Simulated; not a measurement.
# MnP, PBE: a self-consistent calculation at fixed positions

Program: an electronic-structure code (development build), plane waves with its own PAW datasets. The cell is a known structure type with other elements put in, then strained and with its atoms displaced. It was generated, and needn't be a real material.

## Input

Lengths are in Å, energies in eV and positions fractional. Keys for the starting density, mixing and convergence are left out.

```yaml
crystal:
  lattice:
    - [0.029689, 2.533999, 2.564074]
    - [2.587067, -0.047826, 2.641589]
    - [2.477318, 2.501764, 0.061924]
  atoms:
    - { symbol: Mn, position: [0.908196, 0.071397, 0.025565] }
    - { symbol: P, position: [0.171575, 0.17912, 0.322332] }
kpoints:
  mp_grid: { grid: [6, 6, 6], shift: [0.5, 0.5, 0.5] }
magnetization:
  spin_polarized: false
scf:
  occupations: { method: fermi_dirac }
  lower_state_search: "off"
hamiltonian:
  pseudopotentials: { kind: paw }
  xc: pbe
basis:
  ecutwfc: 420
```

## Result

- Free energy: -4653.4605 eV per cell, -2326.7303 eV per atom (its zero depends on the PAW datasets)
- Energy extrapolated to zero smearing: -4653.4188 eV per cell
- Valence electrons: 20
- k-points at the start of the run: 108
- Spin: not polarised

Electrons near each atom are the smooth valence density's integral over a sphere (radii in Å: Mn 1.40, P 1.39). The spheres may overlap, only waves up to 11 Å⁻¹ are summed, and the values aren't ionic charges.

| Atom | Electrons |
|---|---|
| Mn 1 | 15.22 |
| P 2 | 5.36 |

Long-wave Fourier components of the smooth valence density, as the integral over the cell of the density times exp(-iG·r), in electrons:

| h k l | d, Å | Re | Im |
|---|---|---|---|
| 0 1 0 | 3.027 | 10.2 | -6.25 |
| 1 1 1 | 2.952 | 9.46 | 1.15 |
| 1 0 0 | 2.907 | 9.34 | 4.09 |
| 0 0 1 | 2.857 | 9.23 | -3.01 |
| 1 1 0 | 2.569 | 8.63 | 0.18 |
| 1 0 1 | 2.541 | 7.36 | 3.75 |
| 0 1 1 | 2.514 | 6.45 | -5.30 |
| 1 2 1 | 1.848 | 6.26 | -3.04 |
| 1 -1 0 | 1.816 | 3.73 | 5.85 |
| 0 1 -1 | 1.811 | 6.60 | -1.79 |
| 2 1 1 | 1.802 | 5.66 | 3.45 |
| 1 1 2 | 1.760 | 6.23 | -1.23 |
| 1 0 -1 | 1.750 | 4.73 | 4.32 |
| 1 2 0 | 1.575 | 5.42 | -1.90 |

This state isn't known to be the ground state. Spin polarisation was switched off, and a magnetic state may lie much lower.
